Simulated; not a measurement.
# Cu4F8, r2SCAN: a self-consistent calculation at fixed positions

Program: an electronic-structure code (development build), plane waves with its own PAW datasets. The cell matches entry 9009094 of the Crystallography Open Database, at 1.019 times its volume per atom.

## Input

Lengths are in Å, energies in eV and positions fractional. Keys for the starting density, mixing and convergence are left out.

```yaml
crystal:
  lattice:
    - [4.61901872, 0.0, 0.0]
    - [0.0, 9.13740523, 0.0]
    - [-0.38805795, 0.0, 3.31837752]
  atoms:
    - { symbol: Cu, position: [0.0, 0.0, 0.0] }
    - { symbol: Cu, position: [0.0, 0.5, 0.0] }
    - { symbol: Cu, position: [0.5, 0.25, 0.5] }
    - { symbol: Cu, position: [0.5, 0.75, 0.5] }
    - { symbol: F, position: [0.3, 0.15, 0.044] }
    - { symbol: F, position: [0.3, 0.65, 0.044] }
    - { symbol: F, position: [0.2, 0.4, 0.456] }
    - { symbol: F, position: [0.2, 0.9, 0.456] }
    - { symbol: F, position: [0.7, 0.35, 0.956] }
    - { symbol: F, position: [0.7, 0.85, 0.956] }
    - { symbol: F, position: [0.8, 0.1, 0.544] }
    - { symbol: F, position: [0.8, 0.6, 0.544] }
kpoints:
  mp_grid: { grid: [4, 2, 5], shift: [0.5, 0.5, 0.0] }
magnetization:
  spin_polarized: true
scf:
  occupations: { method: fermi_dirac }
hamiltonian:
  pseudopotentials: { kind: paw }
  xc: r2scan
basis:
  ecutwfc: 500
```

## Result

- Free energy: -33001.7215 eV per cell, -2750.1435 eV per atom (its zero depends on the PAW datasets)
- Energy extrapolated to zero smearing: -33001.7198 eV per cell
- Valence electrons: 132
- k-points at the start of the run: 20 (the crystal's symmetry wasn't imposed)
- Spin: collinear
- Total spin moment of the cell: about 0.0 μB

Electrons near each atom are the smooth valence density's integral over a sphere (radii in Å: Cu 1.40, F 0.96). The spheres may overlap, only waves up to 11 Å⁻¹ are summed, and the values aren't ionic charges. The spin moments are the program's own, from other spheres that don't overlap.

| Atom | Electrons | Spin moment, μB |
|---|---|---|
| Cu 1 | 18.75 | -0.75 |
| Cu 2 | 18.75 | -0.75 |
| Cu 3 | 18.75 | 0.75 |
| Cu 4 | 18.75 | 0.75 |
| F 5 | 6.75 | 0.00 |
| F 6 | 6.75 | 0.00 |
| F 7 | 6.75 | 0.00 |
| F 8 | 6.75 | 0.00 |
| F 9 | 6.75 | 0.00 |
| F 10 | 6.75 | 0.00 |
| F 11 | 6.75 | 0.00 |
| F 12 | 6.75 | 0.00 |

Long-wave Fourier components of the smooth valence density, as its integral over the cell times exp(-iG·r), in electrons:

| h k l | d, Å | Re | Im |
|---|---|---|---|
| 1 2 0 | 3.237 | 63.5 | 0.00 |
| 1 -2 0 | 3.237 | 63.5 | 0.00 |
| 1 0 -1 | 2.851 | 54.5 | 0.00 |
| 0 2 1 | 2.685 | 42.4 | 0.00 |
| 0 2 -1 | 2.685 | 42.4 | 0.00 |
| 1 0 1 | 2.552 | 31.2 | 0.00 |
| 1 2 -1 | 2.418 | -36.1 | 0.00 |
| 1 -2 -1 | 2.418 | 36.1 | 0.00 |
| 2 0 0 | 2.294 | 20.7 | 0.00 |
| 0 4 0 | 2.284 | 20.7 | 0.00 |
| 1 2 1 | 2.228 | -28.2 | 0.00 |
| 1 -2 1 | 2.228 | 28.2 | 0.00 |
| 2 2 0 | 2.050 | 18.5 | 0.00 |
| 2 -2 0 | 2.050 | -18.5 | 0.00 |

This state isn't known to be the ground state.
